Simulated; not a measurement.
# Hg2La2Hf2Se6, PBE: a self-consistent calculation at fixed positions

Program: an electronic-structure code (development build), plane waves with its own PAW datasets. The cell is a known structure type with other elements put in, then strained and with its atoms displaced. It was generated, and needn't be a real material.

## Input

Lengths are in Å, energies in eV and positions fractional. Keys for the starting density, mixing and convergence are left out.

```yaml
crystal:
  lattice:
    - [4.328271, 0.030875, 0.021346]
    - [2.108957, -7.706855, 0.014452]
    - [-0.055328, 0.005481, -11.044858]
  atoms:
    - { symbol: Hg, position: [0.457039, 0.089079, 0.747419] }
    - { symbol: Hg, position: [0.549869, 0.911784, 0.247464] }
    - { symbol: La, position: [0.987432, 0.009314, 0.000557] }
    - { symbol: La, position: [0.993377, 0.003864, 0.501779] }
    - { symbol: Hf, position: [0.755085, 0.510449, 0.75241] }
    - { symbol: Hf, position: [0.251874, 0.493967, 0.254872] }
    - { symbol: Se, position: [0.370161, 0.258489, 0.94548] }
    - { symbol: Se, position: [0.637699, 0.74083, 0.449224] }
    - { symbol: Se, position: [0.621467, 0.738039, 0.058236] }
    - { symbol: Se, position: [0.377159, 0.244547, 0.550282] }
    - { symbol: Se, position: [0.067543, 0.87319, 0.752274] }
    - { symbol: Se, position: [0.927875, 0.115234, 0.256538] }
kpoints:
  mp_grid: { grid: [4, 3, 2], shift: [0.5, 0.5, 0.0] }
magnetization:
  spin_polarized: false
scf:
  occupations: { method: fermi_dirac }
  lower_state_search: "off"
hamiltonian:
  pseudopotentials: { kind: paw }
  xc: pbe
basis:
  ecutwfc: 420
```

## Result

- Free energy: -104386.7479 eV per cell, -8698.8957 eV per atom (its zero depends on the PAW datasets)
- Energy extrapolated to zero smearing: -104386.5523 eV per cell
- Valence electrons: 210
- k-points at the start of the run: 12
- Spin: not polarised

Electrons near each atom are the smooth valence density's integral over a sphere (radii in Å: Hg 1.40, La 1.40, Hf 1.40, Se 1.40). The spheres may overlap, only waves up to 11 Å⁻¹ are summed, and the values aren't ionic charges.

| Atom | Electrons |
|---|---|
| Hg 1 | 18.74 |
| Hg 2 | 18.76 |
| La 3 | 8.21 |
| La 4 | 8.24 |
| Hf 5 | 23.43 |
| Hf 6 | 23.42 |
| Se 7 | 15.03 |
| Se 8 | 14.98 |
| Se 9 | 15.01 |
| Se 10 | 15.08 |
| Se 11 | 15.04 |
| Se 12 | 15.10 |

Long-wave Fourier components of the smooth valence density, as its integral over the cell times exp(-iG·r), in electrons:

| h k l | d, Å | Re | Im |
|---|---|---|---|
| 0 0 1 | 11.044 | -1.20 | -0.29 |
| 0 1 0 | 7.722 | 21.0 | 0.60 |
| 0 1 -1 | 6.332 | -16.9 | 0.63 |
| 0 1 1 | 6.325 | 14.0 | 0.38 |
| 0 0 2 | 5.522 | -47.3 | 1.86 |
| 0 1 -2 | 4.494 | 5.44 | 0.14 |
| 0 1 2 | 4.489 | 9.31 | -4.65 |
| 1 0 0 | 4.183 | -29.2 | 2.07 |
| 1 1 0 | 4.152 | -31.1 | 1.67 |
| 1 0 -1 | 3.924 | 7.76 | -1.32 |
| 1 0 1 | 3.900 | -8.95 | 0.68 |
| 1 1 -1 | 3.899 | -10.4 | 0.27 |
| 1 1 1 | 3.874 | 12.9 | -2.93 |
| 0 2 0 | 3.861 | 15.2 | -4.87 |

This state isn't known to be the ground state.
